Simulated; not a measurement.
# Ag3BF3, r2SCAN: a self-consistent calculation at fixed positions

Program: an electronic-structure code (development build), plane waves with its own PAW datasets. The cell is a known structure type with other elements put in, then strained and with its atoms displaced. It was generated, and needn't be a real material.

## Input

Lengths are in Å, energies in eV and positions fractional. Keys for the starting density, mixing and convergence are left out.

```yaml
crystal:
  lattice:
    - [5.039332, 2.922885, 1.156167]
    - [-5.008778, 2.870997, 1.153556]
    - [-0.02966, -5.791782, 1.149551]
  atoms:
    - { symbol: Ag, position: [0.488774, 0.472533, 0.98864] }
    - { symbol: Ag, position: [0.991425, 0.481103, 0.484108] }
    - { symbol: Ag, position: [0.49791, 0.001845, 0.516617] }
    - { symbol: B, position: [0.009929, 0.014122, 0.009885] }
    - { symbol: F, position: [0.85356, 0.107129, 0.970751] }
    - { symbol: F, position: [0.959958, 0.824856, 0.111064] }
    - { symbol: F, position: [0.147036, 0.027025, 0.864011] }
kpoints:
  mp_grid: { grid: [6, 6, 6], shift: [0.5, 0.5, 0.5] }
magnetization:
  spin_polarized: false
scf:
  occupations: { method: fermi_dirac, width: 0.1382 }
  lower_state_search: "off"
hamiltonian:
  pseudopotentials: { kind: paw }
  xc: r2scan
basis:
  ecutwfc: 500
```

## Result

- Free energy: -25392.0975 eV per cell, -3627.4425 eV per atom (its zero depends on the PAW datasets)
- Energy extrapolated to zero smearing: -25392.0453 eV per cell
- Valence electrons: 81
- k-points at the start of the run: 108
- Spin: not polarised

Electrons near each atom are the smooth valence density's integral over a sphere (radii in Å: Ag 1.40, B 1.15, F 0.96). The spheres may overlap, only waves up to 11 Å⁻¹ are summed, and the values aren't ionic charges.

| Atom | Electrons |
|---|---|
| Ag 1 | 18.22 |
| Ag 2 | 17.98 |
| Ag 3 | 18.05 |
| B 4 | 5.40 |
| F 5 | 6.98 |
| F 6 | 6.83 |
| F 7 | 6.89 |

Long-wave Fourier components of the smooth valence density, as its integral over the cell times exp(-iG·r), in electrons:

| h k l | d, Å | Re | Im |
|---|---|---|---|
| 1 0 -1 | 5.041 | -7.35 | 5.79 |
| 1 -1 0 | 5.024 | -5.74 | -3.66 |
| 0 1 -1 | 4.996 | -8.12 | -6.78 |
| 1 0 0 | 3.217 | 0.03 | 0.85 |
| 0 1 0 | 3.213 | 0.55 | -3.57 |
| 0 0 1 | 3.213 | 1.37 | 2.53 |
| 2 -1 -1 | 2.913 | -13.9 | -0.49 |
| 1 1 -2 | 2.896 | -15.7 | -1.39 |
| 1 -2 1 | 2.886 | -14.6 | 4.99 |
| 1 -1 -1 | 2.711 | 41.3 | -3.15 |
| 1 1 -1 | 2.708 | 36.6 | 4.09 |
| 1 -1 1 | 2.702 | 40.1 | -0.52 |
| 2 0 -2 | 2.520 | 27.8 | 12.9 |
| 2 -2 0 | 2.512 | 28.1 | -12.8 |

This state isn't known to be the ground state.
